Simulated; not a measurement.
# RhHg2AlCu2Mn, r2SCAN: a self-consistent calculation at fixed positions

Program: an electronic-structure code (development build), plane waves with its own PAW datasets. The cell is a stack of two films. It was generated, and needn't be a real material.

## Input

Lengths are in Å, energies in eV and positions fractional. Keys for the starting density, mixing and convergence are left out.

```yaml
crystal:
  lattice:
    - [4.425969, 0.00681, -0.073661]
    - [0.005603, 3.667703, 0.018981]
    - [-0.139012, 0.043542, 8.150215]
  atoms:
    - { symbol: Rh, position: [0.833146, 0.189891, 0.284193], spin: 1.0 }
    - { symbol: Hg, position: [0.300252, 0.608252, 0.403611] }
    - { symbol: Hg, position: [0.71109, 0.659053, 0.131902] }
    - { symbol: Al, position: [0.931056, 0.412063, 0.826179] }
    - { symbol: Cu, position: [0.466268, 0.301458, 0.630928], spin: -1.0 }
    - { symbol: Cu, position: [0.893453, 0.818156, 0.613614], spin: 1.0 }
    - { symbol: Mn, position: [0.496756, 0.828028, 0.853139], spin: -4.5 }
kpoints:
  mp_grid: { grid: [4, 5, 3], shift: [0.0, 0.0, 0.5] }
magnetization:
  spin_polarized: true
scf:
  occupations: { method: gaussian, width: 0.0163 }
hamiltonian:
  pseudopotentials: { kind: paw }
  xc: r2scan
basis:
  ecutwfc: 500
```

## Result

- Free energy: -51772.3434 eV per cell, -7396.0491 eV per atom (its zero depends on the PAW datasets)
- Energy extrapolated to zero smearing: -51772.3433 eV per cell
- Valence electrons: 113
- k-points at the start of the run: 31
- Spin: collinear
- Total spin moment of the cell: about -3.9 μB

Electrons near each atom are the smooth valence density's integral over a sphere (radii in Å: Rh 1.40, Hg 1.40, Al 1.40, Cu 1.40, Mn 1.40). The spheres may overlap, only waves up to 11 Å⁻¹ are summed, and the values aren't ionic charges. The spin moments are the program's own, from other spheres that don't overlap.

| Atom | Electrons | Spin moment, μB |
|---|---|---|
| Rh 1 | 16.63 | 0.03 |
| Hg 2 | 18.76 | 0.00 |
| Hg 3 | 19.22 | -0.02 |
| Al 4 | 2.11 | 0.07 |
| Cu 5 | 18.78 | -0.04 |
| Cu 6 | 18.54 | 0.00 |
| Mn 7 | 14.18 | -3.84 |

Long-wave Fourier components of the smooth valence density, as its integral over the cell times exp(-iG·r), in electrons:

| h k l | d, Å | Re | Im |
|---|---|---|---|
| 0 0 1 | 8.146 | -22.7 | -1.16 |
| 1 0 0 | 4.424 | -16.3 | 19.3 |
| 0 0 2 | 4.073 | -10.8 | -15.3 |
| 1 0 -1 | 3.944 | -14.7 | 26.8 |
| 1 0 1 | 3.834 | 3.54 | 1.06 |
| 0 1 0 | 3.667 | -8.33 | 18.6 |
| 0 1 1 | 3.358 | 0.85 | 19.4 |
| 0 1 -1 | 3.331 | 7.49 | -3.23 |
| 1 0 -2 | 3.048 | -26.3 | -7.29 |
| 1 0 2 | 2.947 | 24.2 | -17.2 |
| 1 1 0 | 2.828 | 5.38 | 15.1 |
| 1 -1 0 | 2.819 | 15.4 | 5.22 |
| 0 1 2 | 2.740 | -8.02 | 12.9 |
| 0 0 3 | 2.716 | 8.68 | 13.4 |

This state isn't known to be the ground state.
